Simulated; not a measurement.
# Eu2Ag2S2F2, r2SCAN: a self-consistent calculation at fixed positions

Program: an electronic-structure code (development build), plane waves with its own PAW datasets. The cell is a known structure type with other elements put in, then strained and with its atoms displaced. It was generated, and needn't be a real material.

## Input

Lengths are in Å, energies in eV and positions fractional. Keys for the starting density, mixing and convergence are left out.

```yaml
crystal:
  lattice:
    - [4.154976, 0.004385, -0.017028]
    - [0.004385, 4.057572, -0.033657]
    - [-0.037785, -0.074684, 9.107718]
  atoms:
    - { symbol: Eu, position: [0.33364, 0.253072, 0.376573] }
    - { symbol: Eu, position: [0.764587, 0.803858, 0.65728] }
    - { symbol: Ag, position: [0.742931, 0.194713, 0.986419] }
    - { symbol: Ag, position: [0.279714, 0.720763, 0.002845] }
    - { symbol: S, position: [0.700713, 0.820993, 0.196562] }
    - { symbol: S, position: [0.336536, 0.31699, 0.793122] }
    - { symbol: F, position: [0.862059, 0.243604, 0.516743] }
    - { symbol: F, position: [0.214328, 0.762268, 0.528902] }
kpoints:
  mp_grid: { grid: [4, 5, 2], shift: [0.0, 0.0, 0.0] }
magnetization:
  spin_polarized: false
scf:
  occupations: { method: gaussian, width: 0.1308 }
  lower_state_search: standard
hamiltonian:
  pseudopotentials: { kind: paw }
  xc: r2scan
basis:
  ecutwfc: 500
```

## Result

- Free energy: -36194.5893 eV per cell, -4524.3237 eV per atom (its zero depends on the PAW datasets)
- Energy extrapolated to zero smearing: -36194.5216 eV per cell
- Valence electrons: 98
- k-points at the start of the run: 22
- Spin: not polarised

Electrons near each atom are the smooth valence density's integral over a sphere (radii in Å: Eu 1.40, Ag 1.40, S 1.32, F 0.96). The spheres may overlap, only waves up to 11 Å⁻¹ are summed, and the values aren't ionic charges.

| Atom | Electrons |
|---|---|
| Eu 1 | 14.73 |
| Eu 2 | 14.79 |
| Ag 3 | 18.12 |
| Ag 4 | 18.09 |
| S 5 | 5.36 |
| S 6 | 5.39 |
| F 7 | 6.78 |
| F 8 | 6.78 |

Long-wave Fourier components of the smooth valence density, as its integral over the cell times exp(-iG·r), in electrons:

| h k l | d, Å | Re | Im |
|---|---|---|---|
| 0 0 1 | 9.107 | 6.12 | 5.40 |
| 0 0 2 | 4.553 | 31.4 | -0.91 |
| 1 0 0 | 4.155 | -6.40 | 0.90 |
| 0 1 0 | 4.057 | 6.98 | -0.07 |
| 1 0 -1 | 3.792 | 5.22 | -2.27 |
| 1 0 1 | 3.768 | -16.9 | 7.32 |
| 0 1 -1 | 3.729 | 9.46 | 2.21 |
| 0 1 1 | 3.683 | -9.91 | 4.10 |
| 1 0 -2 | 3.082 | -13.5 | 2.18 |
| 1 0 2 | 3.057 | 20.0 | -12.2 |
| 0 1 -2 | 3.054 | -23.2 | 0.60 |
| 0 0 3 | 3.035 | 27.3 | 1.34 |
| 0 1 2 | 3.005 | 25.4 | -6.87 |
| 1 1 0 | 2.906 | 12.9 | 13.4 |

This state isn't known to be the ground state.
